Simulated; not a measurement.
# As4Te6, a composed functional: a self-consistent calculation at fixed positions

Program: an electronic-structure code (development build), plane waves with its own PAW datasets. The cell is strained, with displaced atoms. It was generated, and needn't be a real material.

## Input

Lengths are in Å, energies in eV and positions fractional. Keys for the starting density, mixing and convergence are left out.

```yaml
crystal:
  lattice:
    - [-0.008587, 3.857885, 0.00579]
    - [6.889804, -1.944274, -0.016337]
    - [0.856063, -0.016068, -9.462317]
  atoms:
    - { symbol: As, position: [0.617735, 0.201532, 0.541716] }
    - { symbol: As, position: [0.40145, 0.795782, 0.458718] }
    - { symbol: As, position: [0.188352, 0.35627, 0.871787] }
    - { symbol: As, position: [0.793538, 0.560793, 0.09297] }
    - { symbol: Te, position: [0.111615, 0.070639, 0.731383] }
    - { symbol: Te, position: [0.915674, 0.915536, 0.28657] }
    - { symbol: Te, position: [0.83458, 0.540853, 0.684048] }
    - { symbol: Te, position: [0.303427, 0.470216, 0.31986] }
    - { symbol: Te, position: [0.434447, 0.754622, 0.944783] }
    - { symbol: Te, position: [0.645301, 0.251331, 0.044779] }
kpoints:
  mp_grid: { grid: [4, 2, 1], shift: [0, 0, 0] }
magnetization:
  spin_polarized: false
scf:
  occupations: { method: fermi_dirac }
hamiltonian:
  pseudopotentials: { kind: paw }
  xc:
    exchange: pbe
    correlation: pbe
    exx: { coeff: 0.108, omega: 0.226 }
basis:
  ecutwfc: 420
```

## Result

The hybrid ran on the mesh above. Its free energy and density were then corrected to a 5×3×2 mesh, by adding the change that a PBE run showed between the two meshes.

- Free energy: -61313.2260 eV per cell, -6131.3226 eV per atom (its zero depends on the PAW datasets)
- Valence electrons: 156
- k-points at the start of the run: 6
- Spin: not polarised

Electrons near each atom are the smooth valence density's integral over a sphere (radii in Å: As 1.40, Te 1.40). The spheres may overlap, only waves up to 11 Å⁻¹ are summed, and the values aren't ionic charges.

| Atom | Electrons |
|---|---|
| As 1 | 13.81 |
| As 2 | 13.96 |
| As 3 | 14.27 |
| As 4 | 14.42 |
| Te 5 | 14.20 |
| Te 6 | 14.15 |
| Te 7 | 14.07 |
| Te 8 | 14.06 |
| Te 9 | 14.14 |
| Te 10 | 14.45 |

Long-wave Fourier components of the smooth valence density, as its integral over the cell times exp(-iG·r), in electrons:

| h k l | d, Å | Re | Im |
|---|---|---|---|
| 0 0 1 | 9.461 | 5.10 | 3.81 |
| 0 1 0 | 6.856 | -15.5 | -3.45 |
| 0 1 1 | 5.812 | -0.88 | -2.63 |
| 0 1 -1 | 5.324 | -30.8 | -6.22 |
| 0 0 2 | 4.730 | 6.15 | 5.35 |
| 0 1 2 | 4.073 | -13.5 | 4.67 |
| 0 1 -2 | 3.736 | 8.79 | -3.98 |
| 1 -1 0 | 3.718 | -0.98 | -0.80 |
| 1 0 0 | 3.710 | -7.09 | 3.35 |
| 1 -1 -1 | 3.493 | -0.18 | 3.29 |
| 1 0 1 | 3.480 | 10.7 | 12.0 |
| 0 2 0 | 3.428 | -2.99 | 3.20 |
| 1 0 -1 | 3.428 | -5.24 | -2.03 |
| 1 -1 1 | 3.428 | 10.5 | -4.21 |

This state isn't known to be the ground state.
